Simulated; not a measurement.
# Si4Ta4Rh4, r2SCAN +U: a self-consistent calculation at fixed positions

Program: an electronic-structure code (development build), plane waves with its own PAW datasets. The cell is strained, with displaced atoms. It was generated, and needn't be a real material.

## Input

Lengths are in Å, energies in eV and positions fractional. Keys for the starting density, mixing and convergence are left out.

```yaml
crystal:
  lattice:
    - [6.480802, 0.179967, -0.079795]
    - [0.105928, 3.761639, 0.036113]
    - [-0.091477, 0.070336, 7.296666]
  atoms:
    - { symbol: Si, position: [0.766818, 0.247821, 0.61366] }
    - { symbol: Si, position: [0.716266, 0.726643, 0.138531] }
    - { symbol: Si, position: [0.273915, 0.248457, 0.865989] }
    - { symbol: Si, position: [0.228488, 0.756957, 0.362253] }
    - { symbol: Ta, position: [0.012746, 0.238768, 0.163166] }
    - { symbol: Ta, position: [0.476724, 0.746337, 0.66815] }
    - { symbol: Ta, position: [0.52403, 0.233282, 0.327155] }
    - { symbol: Ta, position: [0.974881, 0.757972, 0.837052] }
    - { symbol: Rh, position: [0.147393, 0.229685, 0.57818] }
    - { symbol: Rh, position: [0.364323, 0.746405, 0.083557] }
    - { symbol: Rh, position: [0.635804, 0.264552, 0.923793] }
    - { symbol: Rh, position: [0.836945, 0.758951, 0.433271] }
kpoints:
  mp_grid: { grid: [3, 5, 3], shift: [0.5, 0.5, 0.0] }
magnetization:
  spin_polarized: false
scf:
  occupations: { method: methfessel_paxton, width: 0.0592 }
  lower_state_search: "off"
hamiltonian:
  pseudopotentials: { kind: paw }
  xc: r2scan
  hubbard:
    projectors: all-electron-ortho-atomic
    sites: [{ species: Rh, l: d, u_eff: 1.7 }]
basis:
  ecutwfc: 500
```

## Result

- Free energy: -67999.1958 eV per cell, -5666.5996 eV per atom (its zero depends on the PAW datasets)
- Energy extrapolated to zero smearing: -67999.1960 eV per cell
- Valence electrons: 136
- k-points at the start of the run: 23
- Spin: not polarised

Electrons near each atom are the smooth valence density's integral over a sphere (radii in Å: Si 1.40, Ta 1.40, Rh 1.40). The spheres may overlap, only waves up to 11 Å⁻¹ are summed, and the values aren't ionic charges.

| Atom | Electrons |
|---|---|
| Si 1 | 4.14 |
| Si 2 | 4.24 |
| Si 3 | 4.13 |
| Si 4 | 4.05 |
| Ta 5 | 11.12 |
| Ta 6 | 11.14 |
| Ta 7 | 11.24 |
| Ta 8 | 11.07 |
| Rh 9 | 16.72 |
| Rh 10 | 16.85 |
| Rh 11 | 16.73 |
| Rh 12 | 16.83 |

Eigenvalues of the Hubbard occupation matrices (for one spin):

- Rh 9 4d: 0.80 0.83 0.84 0.85 0.89
- Rh 10 4d: 0.81 0.82 0.84 0.84 0.89
- Rh 11 4d: 0.80 0.82 0.84 0.84 0.89
- Rh 12 4d: 0.81 0.83 0.84 0.85 0.88

Long-wave Fourier components of the smooth valence density, as the integral over the cell of the density times exp(-iG·r), in electrons:

| h k l | d, Å | Re | Im |
|---|---|---|---|
| 0 0 1 | 7.294 | -0.04 | -0.21 |
| 1 0 0 | 6.472 | -3.29 | 1.74 |
| 1 0 -1 | 4.904 | -12.9 | -2.27 |
| 1 0 1 | 4.780 | -11.3 | 0.74 |
| 0 1 0 | 3.757 | 2.41 | 0.13 |
| 0 0 2 | 3.647 | 12.0 | -1.98 |
| 0 1 1 | 3.368 | -2.80 | -1.50 |
| 1 1 0 | 3.331 | 1.28 | -2.44 |
| 0 1 -1 | 3.312 | -3.44 | 0.02 |
| 2 0 0 | 3.236 | 10.8 | -0.09 |
| 1 0 -2 | 3.213 | 28.3 | 2.80 |
| 1 -1 0 | 3.172 | 3.54 | -0.26 |
| 1 0 2 | 3.143 | -26.2 | 1.46 |
| 1 1 1 | 3.036 | 25.6 | 0.47 |

This state isn't known to be the ground state.
